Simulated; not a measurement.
# K2P2H4O4N, r2SCAN: a self-consistent calculation at fixed positions

Program: an electronic-structure code (development build), plane waves with its own PAW datasets. The cell is a crystal's, with a point defect. It was generated, and needn't be a real material.

## Input

Lengths are in Å, energies in eV and positions fractional. Keys for the starting density, mixing and convergence are left out.

```yaml
crystal:
  lattice:
    - [3.884588, 3.961072, 0.04925]
    - [3.625825, -3.701673, -0.009226]
    - [3.221487, 0.060836, -6.784406]
  atoms:
    - { symbol: K, position: [0.648254, 0.355642, 0.746379] }
    - { symbol: K, position: [0.372526, 0.656132, 0.263784] }
    - { symbol: P, position: [0.165261, 0.80415, 0.756582] }
    - { symbol: P, position: [0.81297, 0.167177, 0.242036] }
    - { symbol: H, position: [0.952668, 0.808446, 0.895576] }
    - { symbol: H, position: [0.193865, 0.055006, 0.608174] }
    - { symbol: H, position: [0.047966, 0.17921, 0.112726] }
    - { symbol: H, position: [0.81943, 0.939754, 0.377658] }
    - { symbol: O, position: [0.414382, 0.851607, 0.837725] }
    - { symbol: O, position: [0.165553, 0.612117, 0.657863] }
    - { symbol: O, position: [0.595621, 0.166307, 0.16488] }
    - { symbol: O, position: [0.832372, 0.392688, 0.348885] }
    - { symbol: "N", position: [0.882293, 0.981516, 0.534375] }
kpoints:
  mp_grid: { grid: [4, 4, 3], shift: [0.0, 0.0, 0.5] }
magnetization:
  spin_polarized: false
scf:
  occupations: { method: fermi_dirac }
  lower_state_search: "off"
hamiltonian:
  pseudopotentials: { kind: paw }
  xc: r2scan
basis:
  ecutwfc: 500
```

## Result

- Free energy: -7323.8701 eV per cell, -563.3746 eV per atom (its zero depends on the PAW datasets)
- Energy extrapolated to zero smearing: -7323.7906 eV per cell
- Valence electrons: 61
- k-points at the start of the run: 26
- Spin: not polarised

Electrons near each atom are the smooth valence density's integral over a sphere (radii in Å: K 1.40, P 1.39, H 0.66, O 0.95, N 1.02). The spheres may overlap, only waves up to 11 Å⁻¹ are summed, and the values aren't ionic charges.

| Atom | Electrons |
|---|---|
| K 1 | 7.82 |
| K 2 | 7.81 |
| P 3 | 7.70 |
| P 4 | 7.61 |
| H 5 | 0.84 |
| H 6 | 0.78 |
| H 7 | 0.80 |
| H 8 | 0.88 |
| O 9 | 5.67 |
| O 10 | 6.01 |
| O 11 | 5.89 |
| O 12 | 5.73 |
| N 13 | 4.37 |

Long-wave Fourier components of the smooth valence density, as its integral over the cell times exp(-iG·r), in electrons:

| h k l | d, Å | Re | Im |
|---|---|---|---|
| 0 0 1 | 6.801 | -5.62 | 1.20 |
| 1 0 0 | 5.258 | -4.51 | 3.94 |
| 1 0 1 | 5.001 | -1.60 | -0.97 |
| 0 1 0 | 4.914 | -1.30 | 0.96 |
| 0 1 1 | 4.762 | -5.19 | -0.43 |
| 1 -1 0 | 3.824 | -19.6 | 1.79 |
| 1 1 1 | 3.736 | -5.05 | -2.64 |
| 1 0 -1 | 3.637 | -15.7 | -3.44 |
| 0 1 -1 | 3.493 | 10.8 | -1.13 |
| 0 0 2 | 3.401 | -19.5 | -0.70 |
| 1 1 0 | 3.395 | 19.2 | 2.12 |
| 1 0 2 | 3.390 | 7.62 | -0.17 |
| 1 -1 -1 | 3.354 | -11.0 | -2.09 |
| 0 1 2 | 3.333 | 4.18 | -1.62 |

This state isn't known to be the ground state.
